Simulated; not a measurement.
# O2Na5SNi, PBE: a self-consistent calculation at fixed positions

Program: an electronic-structure code (development build), plane waves with its own PAW datasets. The cell is disordered. It was generated, and needn't be a real material.

## Input

Lengths are in Å, energies in eV and positions fractional. Keys for the starting density, mixing and convergence are left out.

```yaml
crystal:
  lattice:
    - [5.815306, 0.92642, 0.881646]
    - [0.554324, 5.191285, 0.203402]
    - [0.593716, 0.57459, 6.165762]
  atoms:
    - { symbol: O, position: [0.482761, 0.459238, 0.864188] }
    - { symbol: O, position: [0.657879, 0.696456, 0.490925] }
    - { symbol: Na, position: [0.079343, 0.656184, 0.308281] }
    - { symbol: Na, position: [0.664254, 0.633557, 0.105805] }
    - { symbol: Na, position: [0.70258, 0.041424, 0.695861] }
    - { symbol: Na, position: [0.23815, 0.836804, 0.68228] }
    - { symbol: S, position: [0.421121, 0.214205, 0.401926] }
    - { symbol: Na, position: [0.240559, 0.148956, 0.063053] }
    - { symbol: Ni, position: [0.986291, 0.381912, 0.731785] }
kpoints:
  mp_grid: { grid: [3, 4, 3], shift: [0.0, 0.0, 0.5] }
magnetization:
  spin_polarized: false
scf:
  occupations: { method: fermi_dirac }
  lower_state_search: "off"
hamiltonian:
  pseudopotentials: { kind: paw }
  xc: pbe
basis:
  ecutwfc: 420
```

## Result

- Free energy: -15304.9075 eV per cell, -1700.5453 eV per atom (its zero depends on the PAW datasets)
- Energy extrapolated to zero smearing: -15304.8011 eV per cell
- Valence electrons: 81
- k-points at the start of the run: 19
- Spin: not polarised

Electrons near each atom are the smooth valence density's integral over a sphere (radii in Å: O 0.95, Na 1.40, S 1.32, Ni 1.38). The spheres may overlap, only waves up to 11 Å⁻¹ are summed, and the values aren't ionic charges.

| Atom | Electrons |
|---|---|
| O 1 | 5.37 |
| O 2 | 5.36 |
| Na 3 | 8.30 |
| Na 4 | 8.29 |
| Na 5 | 8.33 |
| Na 6 | 8.37 |
| S 7 | 5.11 |
| Na 8 | 8.33 |
| Ni 9 | 17.05 |

Long-wave Fourier components of the smooth valence density, as its integral over the cell times exp(-iG·r), in electrons:

| h k l | d, Å | Re | Im |
|---|---|---|---|
| 0 0 1 | 5.998 | -3.16 | 17.1 |
| 1 0 0 | 5.593 | 4.82 | -1.99 |
| 0 1 0 | 5.024 | -11.6 | -1.03 |
| 1 0 1 | 4.652 | -7.79 | 5.14 |
| 1 1 0 | 4.279 | -13.8 | -11.0 |
| 0 1 1 | 4.010 | 8.68 | -6.94 |
| 1 1 1 | 3.964 | 8.41 | -4.14 |
| 0 1 -1 | 3.710 | -15.3 | -7.00 |
| 1 0 -1 | 3.693 | -0.30 | -10.9 |
| 1 -1 0 | 3.360 | -3.71 | -0.28 |
| 1 1 -1 | 3.143 | -7.15 | -12.6 |
| 1 -1 1 | 3.043 | -1.10 | -21.0 |
| 0 0 2 | 2.999 | -16.8 | -11.5 |
| 1 0 2 | 2.936 | -15.8 | -1.11 |

This state isn't known to be the ground state.
